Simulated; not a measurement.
# YO8V2Cs3, r2SCAN: a self-consistent calculation at fixed positions

Program: an electronic-structure code (development build), plane waves with its own PAW datasets. The cell is a known structure type with other elements put in, then strained and with its atoms displaced. It was generated, and needn't be a real material.

## Input

Lengths are in Å, energies in eV and positions fractional. Keys for the starting density, mixing and convergence are left out.

```yaml
crystal:
  lattice:
    - [6.233457, -0.044358, -0.02589]
    - [-3.155144, 5.557958, 0.066791]
    - [-0.033509, 0.080473, 8.150919]
  atoms:
    - { symbol: "Y", position: [0.99476, 0.992461, 0.502996] }
    - { symbol: O, position: [0.650313, 0.350189, 0.023387] }
    - { symbol: O, position: [0.340449, 0.651032, 0.959407] }
    - { symbol: V, position: [0.671737, 0.322289, 0.252083] }
    - { symbol: V, position: [0.328277, 0.667377, 0.756712] }
    - { symbol: Cs, position: [0.993823, 0.007331, 0.988895] }
    - { symbol: O, position: [0.356267, 0.196733, 0.338281] }
    - { symbol: O, position: [0.816701, 0.160487, 0.312368] }
    - { symbol: O, position: [0.829637, 0.64832, 0.33805] }
    - { symbol: O, position: [0.191803, 0.357162, 0.678296] }
    - { symbol: O, position: [0.168603, 0.82708, 0.658475] }
    - { symbol: O, position: [0.636899, 0.805891, 0.669521] }
    - { symbol: Cs, position: [0.661681, 0.323427, 0.706992] }
    - { symbol: Cs, position: [0.34665, 0.669863, 0.296946] }
kpoints:
  mp_grid: { grid: [4, 3, 3], shift: [0.0, 0.5, 0.5] }
magnetization:
  spin_polarized: false
scf:
  occupations: { method: methfessel_paxton, width: 0.0136 }
  lower_state_search: "off"
hamiltonian:
  pseudopotentials: { kind: paw }
  xc: r2scan
basis:
  ecutwfc: 500
```

## Result

- Free energy: -31315.7884 eV per cell, -2236.8420 eV per atom (its zero depends on the PAW datasets)
- Energy extrapolated to zero smearing: -31315.7884 eV per cell
- Valence electrons: 112
- k-points at the start of the run: 19
- Spin: not polarised

Electrons near each atom are the smooth valence density's integral over a sphere (radii in Å: Y 1.40, O 0.95, V 1.40, Cs 1.40). The spheres may overlap, only waves up to 11 Å⁻¹ are summed, and the values aren't ionic charges.

| Atom | Electrons |
|---|---|
| Y 1 | 8.73 |
| O 2 | 5.55 |
| O 3 | 5.70 |
| V 4 | 13.25 |
| V 5 | 13.78 |
| Cs 6 | 6.68 |
| O 7 | 5.63 |
| O 8 | 5.70 |
| O 9 | 5.60 |
| O 10 | 5.63 |
| O 11 | 5.66 |
| O 12 | 5.67 |
| Cs 13 | 6.73 |
| Cs 14 | 6.72 |

Long-wave Fourier components of the smooth valence density, as its integral over the cell times exp(-iG·r), in electrons:

| h k l | d, Å | Re | Im |
|---|---|---|---|
| 0 0 1 | 8.150 | -11.4 | 1.33 |
| 0 1 0 | 5.535 | -5.67 | 0.01 |
| 1 -1 0 | 5.464 | -2.75 | 0.69 |
| 1 0 0 | 5.399 | -6.45 | 0.26 |
| 0 1 1 | 4.621 | -28.2 | -2.35 |
| 1 -1 -1 | 4.574 | 11.6 | 1.05 |
| 0 1 -1 | 4.538 | 11.9 | -0.50 |
| 1 0 1 | 4.506 | 13.5 | 0.11 |
| 1 -1 1 | 4.503 | -25.1 | 3.08 |
| 1 0 -1 | 4.496 | -28.5 | 0.23 |
| 0 0 2 | 4.075 | -22.8 | 2.38 |
| 0 1 2 | 3.312 | 15.2 | 0.27 |
| 1 -1 -2 | 3.293 | 16.4 | -3.01 |
| 1 0 2 | 3.256 | 13.0 | -1.23 |

This state isn't known to be the ground state.
